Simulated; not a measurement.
# Si2Ag2, HSE06: a self-consistent calculation at fixed positions

Program: an electronic-structure code (development build), plane waves with its own PAW datasets. The cell is a crystal's, with a point defect. It was generated, and needn't be a real material.

## Input

Lengths are in Å, energies in eV and positions fractional. Keys for the starting density, mixing and convergence are left out.

```yaml
crystal:
  lattice:
    - [-0.009492, 4.121739, 0.000943]
    - [4.138053, -0.009492, 0.010283]
    - [2.051017, 2.054907, -5.323583]
  atoms:
    - { symbol: Si, position: [0.396502, 0.383423, 0.2538] }
    - { symbol: Si, position: [0.640428, 0.598932, 0.751413] }
    - { symbol: Ag, position: [0.764342, 0.210423, 0.513363] }
    - { symbol: Ag, position: [0.25659, 0.761141, 0.484624] }
kpoints:
  mp_grid: { grid: [3, 3, 2], shift: [0, 0, 0] }
magnetization:
  spin_polarized: false
scf:
  occupations: { method: fermi_dirac }
hamiltonian:
  pseudopotentials: { kind: paw }
  xc: hse06
basis:
  ecutwfc: 420
```

## Result

The hybrid ran on the mesh above. Its free energy and density were then corrected to a 5×5×4 mesh, by adding the change that a PBE run showed between the two meshes.

- Free energy: -16457.0778 eV per cell, -4114.2695 eV per atom (its zero depends on the PAW datasets)
- Valence electrons: 46
- k-points at the start of the run: 10
- Spin: not polarised

Electrons near each atom are the smooth valence density's integral over a sphere (radii in Å: Si 1.40, Ag 1.40). The spheres may overlap, only waves up to 11 Å⁻¹ are summed, and the values aren't ionic charges.

| Atom | Electrons |
|---|---|
| Si 1 | 3.33 |
| Si 2 | 3.29 |
| Ag 3 | 18.40 |
| Ag 4 | 18.41 |

Long-wave Fourier components of the smooth valence density, as its integral over the cell times exp(-iG·r), in electrons:

| h k l | d, Å | Re | Im |
|---|---|---|---|
| 0 0 1 | 5.329 | -32.8 | -0.21 |
| 0 1 0 | 3.864 | 1.92 | 0.26 |
| 0 1 1 | 3.851 | -4.15 | -0.27 |
| 1 0 0 | 3.845 | -1.78 | 0.24 |
| 1 0 1 | 3.844 | -5.71 | 0.52 |
| 1 -1 0 | 2.927 | -22.2 | 3.44 |
| 1 1 1 | 2.913 | -22.8 | -0.89 |
| 0 1 -1 | 2.702 | -4.79 | -0.42 |
| 1 0 -1 | 2.692 | 2.50 | -0.22 |
| 1 0 2 | 2.690 | 5.72 | -0.41 |
| 0 1 2 | 2.689 | 0.59 | -0.03 |
| 0 0 2 | 2.665 | 21.3 | 0.33 |
| 1 -1 1 | 2.569 | 21.2 | -3.17 |
| 1 -1 -1 | 2.562 | 21.6 | -3.52 |

This state isn't known to be the ground state.
